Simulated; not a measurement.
# Sb4Na8Au4, PBE: a self-consistent calculation at fixed positions

Program: an electronic-structure code (development build), plane waves with its own PAW datasets. The cell is a crystal's, with a point defect. It was generated, and needn't be a real material.

## Input

Lengths are in Å, energies in eV and positions fractional. Keys for the starting density, mixing and convergence are left out.

```yaml
crystal:
  lattice:
    - [4.507596, 3.945221, 0.013187]
    - [4.337935, -3.737038, -0.06057]
    - [0.059654, -0.113942, -11.599528]
  atoms:
    - { symbol: Sb, position: [0.194348, 0.771417, 0.354544] }
    - { symbol: Na, position: [0.221671, 0.813634, 0.8556] }
    - { symbol: Sb, position: [0.82119, 0.243516, 0.119032] }
    - { symbol: Sb, position: [0.775024, 0.187609, 0.615563] }
    - { symbol: Au, position: [0.491554, 0.516027, 0.034257] }
    - { symbol: Au, position: [0.512057, 0.48141, 0.51599] }
    - { symbol: Au, position: [0.492554, 0.486708, 0.249664] }
    - { symbol: Au, position: [0.499773, 0.52458, 0.718304] }
    - { symbol: Sb, position: [0.677509, 0.973729, 0.374271] }
    - { symbol: Na, position: [0.649554, 0.941357, 0.855166] }
    - { symbol: Na, position: [0.329732, 0.046225, 0.099317] }
    - { symbol: Na, position: [0.365099, 0.02284, 0.610367] }
    - { symbol: Na, position: [0.988599, 0.636492, 0.128149] }
    - { symbol: Na, position: [0.98339, 0.650277, 0.597181] }
    - { symbol: Na, position: [0.985005, 0.314891, 0.346522] }
    - { symbol: Na, position: [0.082289, 0.337689, 0.885757] }
kpoints:
  mp_grid: { grid: [3, 3, 2], shift: [0.0, 0.0, 0.5] }
magnetization:
  spin_polarized: false
scf:
  occupations: { method: fermi_dirac }
  lower_state_search: "off"
hamiltonian:
  pseudopotentials: { kind: paw }
  xc: pbe
basis:
  ecutwfc: 420
```

## Result

- Free energy: -90426.6656 eV per cell, -5651.6666 eV per atom (its zero depends on the PAW datasets)
- Energy extrapolated to zero smearing: -90426.5688 eV per cell
- Valence electrons: 208
- k-points at the start of the run: 9
- Spin: not polarised

Electrons near each atom are the smooth valence density's integral over a sphere (radii in Å: Sb 1.40, Na 1.40, Au 1.40). The spheres may overlap, only waves up to 11 Å⁻¹ are summed, and the values aren't ionic charges.

| Atom | Electrons |
|---|---|
| Sb 1 | 13.17 |
| Na 2 | 8.43 |
| Sb 3 | 13.29 |
| Sb 4 | 13.34 |
| Au 5 | 17.96 |
| Au 6 | 18.11 |
| Au 7 | 17.98 |
| Au 8 | 18.01 |
| Sb 9 | 12.95 |
| Na 10 | 8.26 |
| Na 11 | 8.29 |
| Na 12 | 8.36 |
| Na 13 | 8.42 |
| Na 14 | 8.29 |
| Na 15 | 8.38 |
| Na 16 | 8.27 |

Long-wave Fourier components of the smooth valence density, as the integral over the cell of the density times exp(-iG·r), in electrons:

| h k l | d, Å | Re | Im |
|---|---|---|---|
| 0 0 1 | 11.597 | -11.4 | -12.8 |
| 1 0 0 | 5.931 | -41.7 | 6.87 |
| 0 0 2 | 5.799 | -0.62 | -17.2 |
| 0 1 0 | 5.668 | -37.1 | -3.61 |
| 1 0 -1 | 5.297 | 4.67 | -2.56 |
| 1 0 1 | 5.264 | 6.72 | -16.0 |
| 0 1 1 | 5.137 | -6.46 | 1.53 |
| 0 1 -1 | 5.049 | -1.49 | -7.93 |
| 1 1 0 | 4.419 | 56.8 | 1.74 |
| 1 0 -2 | 4.162 | -15.3 | -8.74 |
| 1 1 1 | 4.145 | -5.38 | -19.3 |
| 1 0 2 | 4.130 | 14.2 | 13.5 |
| 1 1 -1 | 4.114 | -10.8 | -5.50 |
| 0 1 2 | 4.098 | -19.8 | 14.1 |

This state isn't known to be the ground state.
